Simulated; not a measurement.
# B2Ag2I, PBE: a self-consistent calculation at fixed positions

Program: an electronic-structure code (development build), plane waves with its own PAW datasets. The cell is a known structure type with other elements put in, then strained and with its atoms displaced. It was generated, and needn't be a real material.

## Input

Lengths are in Å, energies in eV and positions fractional. Keys for the starting density, mixing and convergence are left out.

```yaml
crystal:
  lattice:
    - [0.065089, 4.015054, 0.034046]
    - [3.953528, 0.065089, 0.026853]
    - [1.974671, 1.996155, -5.191213]
  atoms:
    - { symbol: B, position: [0.404996, 0.367056, 0.189018] }
    - { symbol: B, position: [0.691162, 0.67696, 0.646489] }
    - { symbol: Ag, position: [0.760799, 0.300778, 0.468118] }
    - { symbol: Ag, position: [0.250505, 0.7824, 0.480206] }
    - { symbol: I, position: [0.952827, 0.000347, 0.046739] }
kpoints:
  mp_grid: { grid: [5, 5, 4], shift: [0.0, 0.0, 0.5] }
magnetization:
  spin_polarized: false
scf:
  occupations: { method: fermi_dirac }
  lower_state_search: "off"
hamiltonian:
  pseudopotentials: { kind: paw }
  xc: pbe
basis:
  ecutwfc: 420
```

## Result

- Free energy: -22998.5262 eV per cell, -4599.7052 eV per atom (its zero depends on the PAW datasets)
- Energy extrapolated to zero smearing: -22998.4948 eV per cell
- Valence electrons: 61
- k-points at the start of the run: 50
- Spin: not polarised

Electrons near each atom are the smooth valence density's integral over a sphere (radii in Å: B 1.15, Ag 1.40, I 1.40). The spheres may overlap, only waves up to 11 Å⁻¹ are summed, and the values aren't ionic charges.

| Atom | Electrons |
|---|---|
| B 1 | 2.30 |
| B 2 | 2.67 |
| Ag 3 | 18.39 |
| Ag 4 | 18.37 |
| I 5 | 15.03 |

Long-wave Fourier components of the smooth valence density, as its integral over the cell times exp(-iG·r), in electrons:

| h k l | d, Å | Re | Im |
|---|---|---|---|
| 0 0 1 | 5.221 | -19.4 | -9.52 |
| 1 0 0 | 3.767 | 10.2 | 4.08 |
| 1 0 1 | 3.725 | 9.60 | -0.49 |
| 0 1 0 | 3.712 | 8.23 | 0.71 |
| 0 1 1 | 3.680 | 9.42 | -4.39 |
| 1 1 1 | 2.863 | -12.0 | 3.44 |
| 1 -1 0 | 2.771 | -11.9 | -2.90 |
| 1 0 -1 | 2.651 | 7.05 | 4.08 |
| 0 1 -1 | 2.629 | 11.9 | 0.61 |
| 0 0 2 | 2.610 | 27.7 | 0.60 |
| 1 0 2 | 2.608 | 8.69 | -1.79 |
| 0 1 2 | 2.595 | 8.61 | -3.75 |
| 1 1 0 | 2.533 | 28.5 | -3.63 |
| 1 1 2 | 2.488 | 29.5 | -1.86 |

This state isn't known to be the ground state.
